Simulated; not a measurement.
# Ce4H3O4, PBE: a self-consistent calculation at fixed positions

Program: an electronic-structure code (development build), plane waves with its own PAW datasets. The cell is a known structure type with other elements put in, then strained and with its atoms displaced. It was generated, and needn't be a real material.

## Input

Lengths are in Å, energies in eV and positions fractional. Keys for the starting density, mixing and convergence are left out.

```yaml
crystal:
  lattice:
    - [-8.013619, -0.046809, -0.137887]
    - [-0.022258, -3.679911, -0.038448]
    - [0.116145, 1.901539, 6.096071]
  atoms:
    - { symbol: Ce, position: [0.987073, 0.01171, 0.01664] }
    - { symbol: Ce, position: [0.493869, 0.027575, 0.054533] }
    - { symbol: Ce, position: [0.796786, 0.714727, 0.39416] }
    - { symbol: Ce, position: [0.264041, 0.632778, 0.374256] }
    - { symbol: H, position: [0.642323, 0.332951, 0.697265] }
    - { symbol: H, position: [0.341417, 0.289453, 0.708956] }
    - { symbol: H, position: [0.978557, 0.291251, 0.618508] }
    - { symbol: O, position: [0.765384, 0.090094, 0.178554] }
    - { symbol: O, position: [0.255137, 0.116521, 0.171161] }
    - { symbol: O, position: [0.995435, 0.526334, 0.175398] }
    - { symbol: O, position: [0.487856, 0.605314, 0.216281] }
kpoints:
  mp_grid: { grid: [3, 5, 3], shift: [0.5, 0.0, 0.5] }
magnetization:
  spin_polarized: false
scf:
  occupations: { method: fermi_dirac, width: 0.1008 }
  lower_state_search: "off"
hamiltonian:
  pseudopotentials: { kind: paw }
  xc: pbe
basis:
  ecutwfc: 420
```

## Result

- Free energy: -28627.2805 eV per cell, -2602.4800 eV per atom (its zero depends on the PAW datasets)
- Energy extrapolated to zero smearing: -28626.8619 eV per cell
- Valence electrons: 75
- k-points at the start of the run: 23
- Spin: not polarised

Electrons near each atom are the smooth valence density's integral over a sphere (radii in Å: Ce 1.40, H 0.66, O 0.95). The spheres may overlap, only waves up to 11 Å⁻¹ are summed, and the values aren't ionic charges.

| Atom | Electrons |
|---|---|
| Ce 1 | 10.13 |
| Ce 2 | 9.89 |
| Ce 3 | 9.58 |
| Ce 4 | 9.88 |
| H 5 | 0.56 |
| H 6 | 0.58 |
| H 7 | 0.58 |
| O 8 | 5.85 |
| O 9 | 5.93 |
| O 10 | 5.99 |
| O 11 | 5.90 |

Long-wave Fourier components of the smooth valence density, as its integral over the cell times exp(-iG·r), in electrons:

| h k l | d, Å | Re | Im |
|---|---|---|---|
| 1 0 0 | 8.010 | 2.24 | -0.18 |
| 0 0 1 | 6.073 | 11.6 | -34.3 |
| 1 0 -1 | 4.921 | 1.34 | -1.05 |
| 1 0 1 | 4.761 | -0.99 | 0.18 |
| 2 0 0 | 4.005 | 1.53 | 9.22 |
| 0 1 -1 | 3.541 | 9.24 | -10.9 |
| 0 1 0 | 3.502 | 4.62 | 3.83 |
| 2 0 -1 | 3.397 | 11.8 | -4.90 |
| 2 0 1 | 3.292 | 20.7 | 2.65 |
| 1 1 -1 | 3.264 | -1.13 | -3.86 |
| 1 -1 1 | 3.214 | 2.80 | 0.35 |
| 1 1 0 | 3.209 | -1.91 | 2.55 |
| 1 -1 0 | 3.207 | 1.02 | 3.53 |
| 0 0 2 | 3.037 | -4.09 | -9.18 |

This state isn't known to be the ground state.
